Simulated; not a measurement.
# CrF6Mg, r2SCAN: a self-consistent calculation at fixed positions

Program: an electronic-structure code (development build), plane waves with its own PAW datasets. The cell is strained, with displaced atoms. It was generated, and needn't be a real material.

## Input

Lengths are in Å, energies in eV and positions fractional. Keys for the starting density, mixing and convergence are left out.

```yaml
crystal:
  lattice:
    - [5.014068, -0.067713, -0.068378]
    - [-2.565675, 4.43381, 0.07972]
    - [-0.019747, -2.888057, 4.277353]
  atoms:
    - { symbol: Cr, position: [0.008112, 0.009924, 0.017022] }
    - { symbol: F, position: [0.247114, 0.893747, 0.778685] }
    - { symbol: F, position: [0.848172, 0.102619, 0.762443] }
    - { symbol: F, position: [0.652335, 0.516912, 0.754238] }
    - { symbol: F, position: [0.749209, 0.100962, 0.233404] }
    - { symbol: F, position: [0.12748, 0.874584, 0.239456] }
    - { symbol: F, position: [0.358202, 0.503843, 0.248556] }
    - { symbol: Mg, position: [0.49792, 0.991801, 0.484118] }
kpoints:
  mp_grid: { grid: [5, 5, 4], shift: [0.0, 0.0, 0.5] }
magnetization:
  spin_polarized: false
scf:
  occupations: { method: fermi_dirac }
  lower_state_search: "off"
hamiltonian:
  pseudopotentials: { kind: paw }
  xc: r2scan
basis:
  ecutwfc: 500
```

## Result

- Free energy: -10173.7685 eV per cell, -1271.7211 eV per atom (its zero depends on the PAW datasets)
- Energy extrapolated to zero smearing: -10173.5883 eV per cell
- Valence electrons: 66
- k-points at the start of the run: 50
- Spin: not polarised

Electrons near each atom are the smooth valence density's integral over a sphere (radii in Å: Cr 1.40, F 0.96, Mg 1.40). The spheres may overlap, only waves up to 11 Å⁻¹ are summed, and the values aren't ionic charges.

| Atom | Electrons |
|---|---|
| Cr 1 | 14.83 |
| F 2 | 6.74 |
| F 3 | 6.76 |
| F 4 | 6.74 |
| F 5 | 6.78 |
| F 6 | 6.78 |
| F 7 | 6.77 |
| Mg 8 | 10.28 |

Long-wave Fourier components of the smooth valence density, as its integral over the cell times exp(-iG·r), in electrons:

| h k l | d, Å | Re | Im |
|---|---|---|---|
| 0 0 1 | 4.306 | 5.73 | -1.98 |
| 1 -1 0 | 4.213 | 2.95 | 0.74 |
| 0 1 -1 | 4.138 | 4.43 | 0.73 |
| 1 0 0 | 4.069 | 3.22 | 0.24 |
| 0 1 0 | 3.670 | 24.2 | 1.35 |
| 1 0 -1 | 3.604 | 24.8 | -0.13 |
| 1 -1 1 | 3.583 | 23.2 | -0.62 |
| 1 -1 -1 | 2.647 | 8.39 | -0.47 |
| 0 1 -2 | 2.578 | 10.3 | -1.47 |
| 1 0 1 | 2.567 | 9.23 | -0.96 |
| 1 -2 1 | 2.560 | 0.76 | -0.38 |
| 2 -1 0 | 2.506 | 1.31 | -1.19 |
| 1 1 -1 | 2.502 | 2.08 | 0.34 |
| 0 1 1 | 2.248 | 2.55 | -1.65 |

This state isn't known to be the ground state.
